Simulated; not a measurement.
# P2Eu2Au2, PBE +U: a self-consistent calculation at fixed positions

Program: an electronic-structure code (development build), plane waves with its own PAW datasets. The cell is strained, with displaced atoms. It was generated, and needn't be a real material.

## Input

Lengths are in Å, energies in eV and positions fractional. Keys for the starting density, mixing and convergence are left out.

```yaml
crystal:
  lattice:
    - [4.449351, 0.056849, 0.046638]
    - [-2.175442, 3.562701, -0.017372]
    - [0.089297, 0.013148, 8.3002]
  atoms:
    - { symbol: P, position: [0.317584, 0.681336, 0.25967] }
    - { symbol: P, position: [0.659025, 0.349115, 0.755099] }
    - { symbol: Eu, position: [0.005845, 0.99535, 0.97734] }
    - { symbol: Eu, position: [0.008549, 0.012157, 0.475364] }
    - { symbol: Au, position: [0.31502, 0.7044, 0.770929] }
    - { symbol: Au, position: [0.699649, 0.35115, 0.252598] }
kpoints:
  mp_grid: { grid: [5, 5, 2], shift: [0.5, 0.5, 0.0] }
magnetization:
  spin_polarized: true
scf:
  occupations: { method: gaussian, width: 0.0115 }
hamiltonian:
  pseudopotentials: { kind: paw }
  xc: pbe
  hubbard:
    projectors: all-electron-ortho-atomic
    sites: [{ species: Eu, l: f, u_eff: 3.48 }]
basis:
  ecutwfc: 420
```

## Result

- Free energy: -45347.4700 eV per cell, -7557.9117 eV per atom (its zero depends on the PAW datasets)
- Energy extrapolated to zero smearing: -45347.4699 eV per cell
- Valence electrons: 82
- k-points at the start of the run: 26
- Spin: collinear
- Total spin moment of the cell: about 14.0 μB

Electrons near each atom are the smooth valence density's integral over a sphere (radii in Å: P 1.39, Eu 1.40, Au 1.40). The spheres may overlap, only waves up to 11 Å⁻¹ are summed, and the values aren't ionic charges. The spin moments are the program's own, from other spheres that don't overlap.

| Atom | Electrons | Spin moment, μB |
|---|---|---|
| P 1 | 4.73 | -0.04 |
| P 2 | 4.72 | -0.04 |
| Eu 3 | 14.92 | 6.79 |
| Eu 4 | 14.88 | 6.84 |
| Au 5 | 18.08 | -0.02 |
| Au 6 | 18.06 | -0.02 |

Long-wave Fourier components of the smooth valence density, as its integral over the cell times exp(-iG·r), in electrons:

| h k l | d, Å | Re | Im |
|---|---|---|---|
| 0 0 1 | 8.299 | 1.94 | -0.34 |
| 0 0 2 | 4.149 | -11.1 | 12.1 |
| 1 0 0 | 3.826 | 10.9 | -0.81 |
| 1 -1 0 | 3.737 | 1.75 | -3.39 |
| 0 1 0 | 3.590 | 8.14 | 1.81 |
| 1 0 1 | 3.501 | 19.7 | -2.96 |
| 1 0 -1 | 3.449 | -20.7 | 0.12 |
| 1 -1 1 | 3.428 | -15.9 | -1.69 |
| 1 -1 -1 | 3.387 | 13.6 | 1.96 |
| 0 1 1 | 3.299 | -18.9 | 6.18 |
| 0 1 -1 | 3.292 | 18.3 | -0.79 |
| 1 0 2 | 2.841 | 29.6 | 2.65 |
| 1 -1 2 | 2.800 | 32.1 | 4.85 |
| 1 0 -2 | 2.786 | 23.8 | -5.38 |

This state isn't known to be the ground state.
